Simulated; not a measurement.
# Sc4Sb2, a composed functional: a self-consistent calculation at fixed positions

Program: an electronic-structure code (development build), plane waves with its own PAW datasets. The cell matches entry 8100587 of the Crystallography Open Database, at 1.003 times its volume per atom.

## Input

Lengths are in Å, energies in eV and positions fractional. Keys for the starting density, mixing and convergence are left out.

```yaml
crystal:
  lattice:
    - [4.21517053, 0.0, 0.0]
    - [0.0, 4.21517053, 0.0]
    - [0.0, 0.0, 7.82173891]
  atoms:
    - { symbol: Sc, position: [0.75, 0.25, 0.0] }
    - { symbol: Sc, position: [0.25, 0.75, 0.0] }
    - { symbol: Sc, position: [0.25, 0.25, 0.3452] }
    - { symbol: Sc, position: [0.75, 0.75, 0.6548] }
    - { symbol: Sb, position: [0.25, 0.25, 0.71946] }
    - { symbol: Sb, position: [0.75, 0.75, 0.28054] }
kpoints:
  mp_grid: { grid: [4, 4, 3], shift: [0.5, 0.5, 0.0] }
magnetization:
  spin_polarized: false
scf:
  occupations: { method: fermi_dirac }
  lower_state_search: "off"
hamiltonian:
  pseudopotentials: { kind: paw }
  xc: { exchange: { slater: 0.62, rpw86: 0.38 }, correlation: lda }
basis:
  ecutwfc: 420
```

## Result

- Free energy: -21362.7807 eV per cell, -3560.4634 eV per atom (its zero depends on the PAW datasets)
- Energy extrapolated to zero smearing: -21362.6932 eV per cell
- Valence electrons: 74
- k-points at the start of the run: 6
- Spin: not polarised

Electrons near each atom are the smooth valence density's integral over a sphere (radii in Å: Sc 1.40, Sb 1.40). The spheres may overlap, only waves up to 11 Å⁻¹ are summed, and the values aren't ionic charges.

| Atom | Electrons |
|---|---|
| Sc 1 | 9.66 |
| Sc 2 | 9.66 |
| Sc 3 | 9.50 |
| Sc 4 | 9.50 |
| Sb 5 | 13.36 |
| Sb 6 | 13.36 |

Long-wave Fourier components of the smooth valence density, as its integral over the cell times exp(-iG·r), in electrons:

| h k l | d, Å | Re | Im |
|---|---|---|---|
| 0 0 1 | 7.822 | 3.55 | 0.00 |
| 0 0 2 | 3.911 | -10.1 | 0.00 |
| 0 1 1 | 3.711 | 8.17 | 0.00 |
| 0 1 -1 | 3.711 | -8.17 | 0.00 |
| 1 0 1 | 3.711 | 8.17 | 0.00 |
| 1 0 -1 | 3.711 | -8.17 | 0.00 |
| 1 1 0 | 2.981 | -17.9 | 0.00 |
| 1 -1 0 | 2.981 | 17.9 | 0.00 |
| 0 1 2 | 2.867 | 4.67 | 0.00 |
| 0 1 -2 | 2.867 | -4.67 | 0.00 |
| 1 0 2 | 2.867 | 4.67 | 0.00 |
| 1 0 -2 | 2.867 | -4.67 | 0.00 |
| 1 1 1 | 2.785 | 21.6 | 0.00 |
| 1 1 -1 | 2.785 | 21.6 | 0.00 |

This state isn't known to be the ground state.
